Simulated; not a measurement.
# Li4H4Rh, a composed functional: a self-consistent calculation at fixed positions

Program: an electronic-structure code (development build), plane waves with its own PAW datasets. The cell is strained, with displaced atoms. It was generated, and needn't be a real material.

## Input

Lengths are in Å, energies in eV and positions fractional. Keys for the starting density, mixing and convergence are left out.

```yaml
crystal:
  lattice:
    - [-0.013367, -0.029686, 4.213362]
    - [3.124077, -2.970207, 2.119255]
    - [3.286165, 3.118927, -2.139852]
  atoms:
    - { symbol: Li, position: [0.210597, 0.16381, 0.599268] }
    - { symbol: Li, position: [0.407581, 0.387147, 0.196966] }
    - { symbol: Li, position: [0.759443, 0.833755, 0.383191] }
    - { symbol: Li, position: [0.603886, 0.614586, 0.831811] }
    - { symbol: H, position: [0.298554, 0.765971, 0.355278] }
    - { symbol: H, position: [0.082775, 0.648144, 0.786247] }
    - { symbol: H, position: [0.708492, 0.229637, 0.641521] }
    - { symbol: H, position: [0.920275, 0.361111, 0.226476] }
    - { symbol: Rh, position: [8.6e-05, 0.99324, 0.985925] }
kpoints:
  mp_grid: { grid: [5, 4, 4], shift: [0.5, 0.5, 0.0] }
magnetization:
  spin_polarized: false
scf:
  occupations: { method: fermi_dirac, width: 0.0323 }
  lower_state_search: "off"
hamiltonian:
  pseudopotentials: { kind: paw }
  xc: { exchange: rpw86, correlation: none }
basis:
  ecutwfc: 420
```

## Result

- Free energy: -7262.6525 eV per cell, -806.9614 eV per atom (its zero depends on the PAW datasets)
- Energy extrapolated to zero smearing: -7262.6498 eV per cell
- Valence electrons: 33
- k-points at the start of the run: 40
- Spin: not polarised

Electrons near each atom are the smooth valence density's integral over a sphere (radii in Å: Li 1.40, H 0.66, Rh 1.40). The spheres may overlap, only waves up to 11 Å⁻¹ are summed, and the values aren't ionic charges.

| Atom | Electrons |
|---|---|
| Li 1 | 2.82 |
| Li 2 | 2.86 |
| Li 3 | 2.81 |
| Li 4 | 2.86 |
| H 5 | 0.70 |
| H 6 | 0.70 |
| H 7 | 0.71 |
| H 8 | 0.69 |
| Rh 9 | 16.26 |

Long-wave Fourier components of the smooth valence density, as its integral over the cell times exp(-iG·r), in electrons:

| h k l | d, Å | Re | Im |
|---|---|---|---|
| 0 0 1 | 4.508 | 11.3 | 0.83 |
| 0 1 0 | 4.298 | 11.5 | 0.66 |
| 1 0 -1 | 3.529 | 10.7 | -1.21 |
| 1 1 0 | 3.510 | 11.0 | 0.12 |
| 1 1 -1 | 3.482 | 10.6 | -0.66 |
| 1 0 0 | 3.435 | 10.0 | 0.16 |
| 0 1 1 | 3.202 | 8.06 | 2.02 |
| 0 1 -1 | 3.027 | 8.13 | -0.26 |
| 1 0 -2 | 2.396 | 12.5 | -1.14 |
| 1 1 1 | 2.369 | 12.4 | 1.28 |
| 1 1 -2 | 2.342 | 6.64 | -1.47 |
| 1 2 0 | 2.320 | 6.27 | 0.36 |
| 1 -1 -1 | 2.317 | 6.44 | -1.17 |
| 1 0 1 | 2.309 | 6.91 | 1.27 |

This state isn't known to be the ground state.
